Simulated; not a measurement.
# Ag2Th, a composed functional: a self-consistent calculation at fixed positions

Program: an electronic-structure code (development build), plane waves with its own PAW datasets. The cell is a known structure type with other elements put in, at an estimated volume. It was generated, and needn't be a real material.

## Input

Lengths are in Å, energies in eV and positions fractional. Keys for the starting density, mixing and convergence are left out.

```yaml
crystal:
  lattice:
    - [0.0, 4.290866, 0.0]
    - [4.290866, 0.0, 0.0]
    - [2.145433, 2.145433, -4.998997]
  atoms:
    - { symbol: Ag, position: [0.75, 0.25, 0.5] }
    - { symbol: Ag, position: [0.25, 0.75, 0.5] }
    - { symbol: Th, position: [0.0, 0.0, 0.0] }
kpoints:
  mp_grid: { grid: [3, 3, 2], shift: [0, 0, 0] }
magnetization:
  spin_polarized: false
scf:
  occupations: { method: fermi_dirac }
hamiltonian:
  pseudopotentials: { kind: paw }
  xc:
    exchange: pbe
    correlation: pbe
    exx: { coeff: 0.14, omega: 0.273 }
basis:
  ecutwfc: 420
```

## Result

The hybrid ran on the mesh above. Its free energy and density were then corrected to a 5×5×4 mesh, by adding the change that a PBE run showed between the two meshes.

- Free energy: -28418.6267 eV per cell, -9472.8756 eV per atom (its zero depends on the PAW datasets)
- Valence electrons: 50
- k-points at the start of the run: 8
- Spin: not polarised

Electrons near each atom are the smooth valence density's integral over a sphere (radii in Å: Ag 1.40, Th 1.40). The spheres may overlap, only waves up to 11 Å⁻¹ are summed, and the values aren't ionic charges.

| Atom | Electrons |
|---|---|
| Ag 1 | 18.03 |
| Ag 2 | 18.03 |
| Th 3 | 8.31 |

Long-wave Fourier components of the smooth valence density, as the integral over the cell of the density times exp(-iG·r), in electrons:

| h k l | d, Å | Re | Im |
|---|---|---|---|
| 0 0 1 | 4.999 | -25.0 | 0.00 |
| 0 1 0 | 3.943 | 5.73 | 0.00 |
| 0 1 1 | 3.943 | 5.73 | 0.00 |
| 1 0 0 | 3.943 | 5.73 | 0.00 |
| 1 0 1 | 3.943 | 5.73 | 0.00 |
| 1 1 1 | 3.034 | -21.7 | 0.00 |
| 1 -1 0 | 3.034 | -21.7 | 0.00 |
| 0 1 2 | 2.632 | 2.81 | 0.00 |
| 0 1 -1 | 2.632 | 2.81 | 0.00 |
| 1 0 2 | 2.632 | 2.81 | 0.00 |
| 1 0 -1 | 2.632 | 2.81 | 0.00 |
| 1 1 0 | 2.594 | 25.0 | 0.00 |
| 1 1 2 | 2.594 | 25.0 | 0.00 |
| 1 -1 1 | 2.594 | 25.0 | 0.00 |

This state isn't known to be the ground state.
